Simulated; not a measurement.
# K3NiTa2O9, a composed functional: a self-consistent calculation at fixed positions

Program: an electronic-structure code (development build), plane waves with its own PAW datasets. The cell is a known structure type with other elements put in, then strained and with its atoms displaced. It was generated, and needn't be a real material.

## Input

Lengths are in Å, energies in eV and positions fractional. Keys for the starting density, mixing and convergence are left out.

```yaml
crystal:
  lattice:
    - [5.662913, 0.272499, -0.115795]
    - [-2.59546, 4.756941, 0.341418]
    - [-0.142347, 0.402451, 7.126924]
  atoms:
    - { symbol: K, position: [0.338885, 0.66793, 0.665328] }
    - { symbol: K, position: [0.670338, 0.33185, 0.33562] }
    - { symbol: K, position: [0.999756, 2.6e-05, 0.002767] }
    - { symbol: Ni, position: [0.001075, 0.995323, 0.500023] }
    - { symbol: Ta, position: [0.329407, 0.66795, 0.177694] }
    - { symbol: Ta, position: [0.673363, 0.335266, 0.818607] }
    - { symbol: O, position: [0.502475, 0.995802, 0.003615] }
    - { symbol: O, position: [0.999625, 0.49041, 0.996243] }
    - { symbol: O, position: [0.495402, 0.49405, 0.002903] }
    - { symbol: O, position: [0.161375, 0.337121, 0.321059] }
    - { symbol: O, position: [0.663807, 0.836669, 0.320882] }
    - { symbol: O, position: [0.175126, 0.834399, 0.322074] }
    - { symbol: O, position: [0.339539, 0.171543, 0.679824] }
    - { symbol: O, position: [0.824081, 0.663778, 0.672824] }
    - { symbol: O, position: [0.839133, 0.173846, 0.680092] }
kpoints:
  mp_grid: { grid: [4, 4, 3], shift: [0.5, 0.5, 0.5] }
magnetization:
  spin_polarized: false
scf:
  occupations: { method: fermi_dirac }
  lower_state_search: "off"
hamiltonian:
  pseudopotentials: { kind: paw }
  xc: { exchange: r2scan, correlation: pbesol }
basis:
  ecutwfc: 500
```

## Result

- Free energy: -35536.3263 eV per cell, -2369.0884 eV per atom (its zero depends on the PAW datasets)
- Energy extrapolated to zero smearing: -35536.1784 eV per cell
- Valence electrons: 125
- k-points at the start of the run: 24
- Spin: not polarised

Electrons near each atom are the smooth valence density's integral over a sphere (radii in Å: K 1.40, Ni 1.38, Ta 1.40, O 0.95). The spheres may overlap, only waves up to 11 Å⁻¹ are summed, and the values aren't ionic charges.

| Atom | Electrons |
|---|---|
| K 1 | 7.91 |
| K 2 | 7.91 |
| K 3 | 7.93 |
| Ni 4 | 17.43 |
| Ta 5 | 12.02 |
| Ta 6 | 11.96 |
| O 7 | 5.81 |
| O 8 | 5.67 |
| O 9 | 5.66 |
| O 10 | 5.78 |
| O 11 | 5.63 |
| O 12 | 5.70 |
| O 13 | 5.64 |
| O 14 | 5.81 |
| O 15 | 5.70 |

Long-wave Fourier components of the smooth valence density, as its integral over the cell times exp(-iG·r), in electrons:

| h k l | d, Å | Re | Im |
|---|---|---|---|
| 0 0 1 | 7.086 | -5.24 | -0.15 |
| 1 0 0 | 5.101 | 6.20 | 0.19 |
| 0 1 0 | 4.851 | 5.91 | -0.12 |
| 1 -1 0 | 4.677 | 5.22 | 0.59 |
| 0 1 1 | 4.241 | -3.92 | -1.51 |
| 1 0 1 | 4.174 | -28.5 | -0.45 |
| 1 0 -1 | 4.106 | -3.75 | -0.25 |
| 1 -1 -1 | 4.090 | -28.2 | 0.46 |
| 0 1 -1 | 3.801 | -27.4 | 0.06 |
| 1 -1 1 | 3.740 | -4.76 | 1.70 |
| 0 0 2 | 3.543 | 1.36 | -0.69 |
| 0 1 2 | 3.035 | 28.0 | 0.70 |
| 1 -1 -2 | 2.966 | 8.57 | 0.64 |
| 1 1 0 | 2.935 | 27.0 | -0.94 |

This state isn't known to be the ground state.
